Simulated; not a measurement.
# O6Ti2La2, PBE +U: a self-consistent calculation at fixed positions

Program: an electronic-structure code (development build), plane waves with its own PAW datasets. The cell matches entry 4124868 of the Crystallography Open Database, at 1.024 times its volume per atom. It carries a charge of +2 e.

## Input

Lengths are in Å, energies in eV and positions fractional. Keys for the starting density, mixing and convergence are left out.

```yaml
crystal:
  lattice:
    - [3.95050311, 3.95050311, 0.0]
    - [0.0, 3.95050311, 3.95050311]
    - [3.95050311, 0.0, 3.95050311]
  atoms:
    - { symbol: O, position: [0.0, 0.5, 0.5] }
    - { symbol: O, position: [0.5, 0.0, 0.0] }
    - { symbol: O, position: [0.0, 0.5, 0.0] }
    - { symbol: O, position: [0.5, 0.0, 0.5] }
    - { symbol: O, position: [0.0, 0.0, 0.5] }
    - { symbol: O, position: [0.5, 0.5, 0.0] }
    - { symbol: Ti, position: [0.25, 0.25, 0.25] }
    - { symbol: Ti, position: [0.75, 0.75, 0.75] }
    - { symbol: La, position: [0.0, 0.0, 0.0] }
    - { symbol: La, position: [0.5, 0.5, 0.5] }
kpoints:
  mp_grid: { grid: [4, 4, 4], shift: [0.0, 0.0, 0.0] }
magnetization:
  spin_polarized: true
scf:
  occupations: { method: fermi_dirac, width: 0.0526 }
hamiltonian:
  pseudopotentials: { kind: paw }
  xc: pbe
  hubbard:
    projectors: all-electron-ortho-atomic
    sites: [{ species: Ti, l: d, u_eff: 3.52 }]
total_charge: 2
basis:
  ecutwfc: 420
```

## Result

- Free energy: -20944.0600 eV per cell, -2094.4060 eV per atom (its zero depends on the PAW datasets)
- Energy extrapolated to zero smearing: -20944.0600 eV per cell
- Valence electrons: 80
- k-points at the start of the run: 8
- Spin: collinear, with every site's spin moment under 0.01 μB

Electrons near each atom are the smooth valence density's integral over a sphere (radii in Å: O 0.95, Ti 1.40, La 1.40). The spheres may overlap, only waves up to 11 Å⁻¹ are summed, and the values aren't ionic charges.

| Atom | Electrons |
|---|---|
| O 1 | 5.69 |
| O 2 | 5.69 |
| O 3 | 5.69 |
| O 4 | 5.69 |
| O 5 | 5.69 |
| O 6 | 5.69 |
| Ti 7 | 11.67 |
| Ti 8 | 11.67 |
| La 9 | 7.94 |
| La 10 | 7.94 |

Long-wave Fourier components of the smooth valence density, as the integral over the cell of the density times exp(-iG·r), in electrons:

| h k l | d, Å | Re | Im |
|---|---|---|---|
| 1 0 1 | 3.950 | -15.7 | 0.00 |
| 1 1 0 | 3.950 | -15.7 | 0.00 |
| 0 1 1 | 3.950 | -15.7 | 0.00 |
| 0 1 -1 | 2.793 | 11.8 | 0.00 |
| 2 1 1 | 2.793 | 11.8 | 0.00 |
| 1 0 -1 | 2.793 | 11.8 | 0.00 |
| 1 1 2 | 2.793 | 11.8 | 0.00 |
| 1 2 1 | 2.793 | 11.8 | 0.00 |
| 1 -1 0 | 2.793 | 11.8 | 0.00 |
| 0 2 0 | 2.281 | 14.9 | 0.00 |
| 2 0 0 | 2.281 | 14.9 | 0.00 |
| 2 2 2 | 2.281 | 14.9 | 0.00 |
| 0 0 2 | 2.281 | 14.9 | 0.00 |
| 2 0 2 | 1.975 | 29.8 | 0.00 |

This state isn't known to be the ground state.
